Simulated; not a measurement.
# Ag2As4Ce2, PBE: a self-consistent calculation at fixed positions

Program: an electronic-structure code (development build), plane waves with its own PAW datasets. The cell matches entry 1525868 of the Crystallography Open Database, at 1.050 times its volume per atom.

## Input

Lengths are in Å, energies in eV and positions fractional. Keys for the starting density, mixing and convergence are left out.

```yaml
crystal:
  lattice:
    - [4.14420871, 0.0, 0.0]
    - [0.0, 4.14420871, 0.0]
    - [0.0, 0.0, 10.697886]
  atoms:
    - { symbol: Ag, position: [0.75, 0.25, 0.0], spin: 0.0 }
    - { symbol: Ag, position: [0.25, 0.75, 0.0], spin: 0.0 }
    - { symbol: As, position: [0.25, 0.25, 0.1747], spin: 0.0 }
    - { symbol: As, position: [0.75, 0.75, 0.8253], spin: 0.0 }
    - { symbol: Ce, position: [0.25, 0.25, 0.7293], spin: 1.0 }
    - { symbol: Ce, position: [0.75, 0.75, 0.2707], spin: -1.0 }
    - { symbol: As, position: [0.75, 0.25, 0.5], spin: 0.0 }
    - { symbol: As, position: [0.25, 0.75, 0.5], spin: 0.0 }
kpoints:
  mp_grid: { grid: [4, 4, 2], shift: [0.0, 0.0, 0.5] }
magnetization:
  spin_polarized: true
scf:
  occupations: { method: fermi_dirac }
hamiltonian:
  pseudopotentials: { kind: paw }
  xc: pbe
basis:
  ecutwfc: 420
```

## Result

- Free energy: -47763.1234 eV per cell, -5970.3904 eV per atom (its zero depends on the PAW datasets)
- Energy extrapolated to zero smearing: -47762.9356 eV per cell
- Valence electrons: 122
- k-points at the start of the run: 6
- Spin: collinear
- Total spin moment of the cell: about 0.0 μB

Electrons near each atom are the smooth valence density's integral over a sphere (radii in Å: Ag 1.40, As 1.40, Ce 1.40). The spheres may overlap, only waves up to 11 Å⁻¹ are summed, and the values aren't ionic charges. The spin moments are the program's own, from other spheres that don't overlap.

| Atom | Electrons | Spin moment, μB |
|---|---|---|
| Ag 1 | 18.09 | 0.00 |
| Ag 2 | 18.09 | 0.00 |
| As 3 | 14.08 | 0.02 |
| As 4 | 14.08 | -0.02 |
| Ce 5 | 9.29 | 0.68 |
| Ce 6 | 9.29 | -0.68 |
| As 7 | 13.87 | 0.00 |
| As 8 | 13.87 | 0.00 |

Long-wave Fourier components of the smooth valence density, as the integral over the cell of the density times exp(-iG·r), in electrons:

| h k l | d, Å | Re | Im |
|---|---|---|---|
| 0 0 1 | 10.698 | 18.0 | 0.00 |
| 0 0 2 | 5.349 | 27.2 | 0.00 |
| 0 1 1 | 3.864 | -7.92 | 0.00 |
| 0 1 -1 | 3.864 | 7.92 | 0.00 |
| 1 0 1 | 3.864 | -7.92 | 0.00 |
| 1 0 -1 | 3.864 | 7.92 | 0.00 |
| 0 0 3 | 3.566 | -11.6 | 0.00 |
| 0 1 2 | 3.276 | -20.0 | 0.00 |
| 0 1 -2 | 3.276 | 20.0 | 0.00 |
| 1 0 2 | 3.276 | -20.0 | 0.00 |
| 1 0 -2 | 3.276 | 20.0 | 0.00 |
| 1 1 0 | 2.930 | 16.1 | 0.00 |
| 1 -1 0 | 2.930 | -16.1 | 0.00 |
| 1 1 1 | 2.826 | -2.85 | 0.00 |

This state isn't known to be the ground state. An open f shell has many self-consistent states, and a run often ends in a higher one.
